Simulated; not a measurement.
# Mn2Ni4O8, PBE +U: a self-consistent calculation at fixed positions

Program: an electronic-structure code (development build), plane waves with its own PAW datasets. The cell is a known structure type with other elements put in, at an estimated volume. It was generated, and needn't be a real material.

## Input

Lengths are in Å, energies in eV and positions fractional. Keys for the starting density, mixing and convergence are left out.

```yaml
crystal:
  lattice:
    - [0.0, 4.08412258, 4.08412258]
    - [4.08412258, 0.0, 4.08412258]
    - [4.08412258, 4.08412258, 0.0]
  atoms:
    - { symbol: Mn, position: [0.125, 0.125, 0.125], spin: 4.5 }
    - { symbol: Mn, position: [0.875, 0.875, 0.875], spin: 4.5 }
    - { symbol: Ni, position: [0.5, 0.5, 0.5], spin: 2.0 }
    - { symbol: Ni, position: [0.0, 0.5, 0.5], spin: 2.0 }
    - { symbol: Ni, position: [0.5, 0.5, 0.0], spin: 2.0 }
    - { symbol: Ni, position: [0.5, 0.0, 0.5], spin: 2.0 }
    - { symbol: O, position: [0.2617, 0.2617, 0.2617] }
    - { symbol: O, position: [0.2851, 0.7383, 0.7383] }
    - { symbol: O, position: [0.2617, 0.2617, 0.7149] }
    - { symbol: O, position: [0.7383, 0.2851, 0.7383] }
    - { symbol: O, position: [0.7149, 0.2617, 0.2617] }
    - { symbol: O, position: [0.7383, 0.7383, 0.7383] }
    - { symbol: O, position: [0.2617, 0.7149, 0.2617] }
    - { symbol: O, position: [0.7383, 0.7383, 0.2851] }
kpoints:
  mp_grid: { grid: [4, 4, 4], shift: [0.0, 0.0, 0.0] }
magnetization:
  spin_polarized: true
scf:
  occupations: { method: tetrahedron }
hamiltonian:
  pseudopotentials: { kind: paw }
  xc: pbe
  hubbard:
    projectors: all-electron-ortho-atomic
    sites:
      - { species: Mn, l: d, u: 5.69, j: 0.75 }
      - { species: Ni, l: d, u: 2.47, j: 0.73 }
basis:
  ecutwfc: 420
```

## Result

- Free energy: -35684.3818 eV per cell, -2548.8844 eV per atom (its zero depends on the PAW datasets)
- Valence electrons: 150
- k-points at the start of the run: 8
- Spin: collinear
- Total spin moment of the cell: about 14.0 μB

Electrons near each atom are the smooth valence density's integral over a sphere (radii in Å: Mn 1.40, Ni 1.38, O 0.95). The spheres may overlap, only waves up to 11 Å⁻¹ are summed, and the values aren't ionic charges. The spin moments are the program's own, from other spheres that don't overlap.

| Atom | Electrons | Spin moment, μB |
|---|---|---|
| Mn 1 | 14.88 | 3.75 |
| Mn 2 | 14.88 | 3.75 |
| Ni 3 | 18.47 | 1.13 |
| Ni 4 | 18.47 | 1.13 |
| Ni 5 | 18.47 | 1.13 |
| Ni 6 | 18.47 | 1.13 |
| O 7 | 5.72 | 0.01 |
| O 8 | 5.72 | 0.01 |
| O 9 | 5.72 | 0.01 |
| O 10 | 5.72 | 0.01 |
| O 11 | 5.72 | 0.01 |
| O 12 | 5.72 | 0.01 |
| O 13 | 5.72 | 0.01 |
| O 14 | 5.72 | 0.01 |

Long-wave Fourier components of the smooth valence density, as its integral over the cell times exp(-iG·r), in electrons:

| h k l | d, Å | Re | Im |
|---|---|---|---|
| 0 0 1 | 4.716 | -18.4 | 0.00 |
| 0 1 0 | 4.716 | -18.4 | 0.00 |
| 1 0 0 | 4.716 | -18.4 | 0.00 |
| 1 1 1 | 4.716 | 18.4 | 0.00 |
| 1 2 1 | 2.888 | -20.8 | 0.00 |
| 2 1 1 | 2.888 | -20.8 | 0.00 |
| 0 1 -1 | 2.888 | 20.8 | 0.00 |
| 1 0 -1 | 2.888 | 20.8 | 0.00 |
| 1 1 2 | 2.888 | -20.8 | 0.00 |
| 1 -1 0 | 2.888 | 20.8 | 0.00 |
| 0 1 2 | 2.463 | -35.9 | 0.00 |
| 0 2 1 | 2.463 | -35.9 | 0.00 |
| 1 0 2 | 2.463 | -35.9 | 0.00 |
| 1 1 -1 | 2.463 | 35.9 | 0.00 |

This state isn't known to be the ground state.
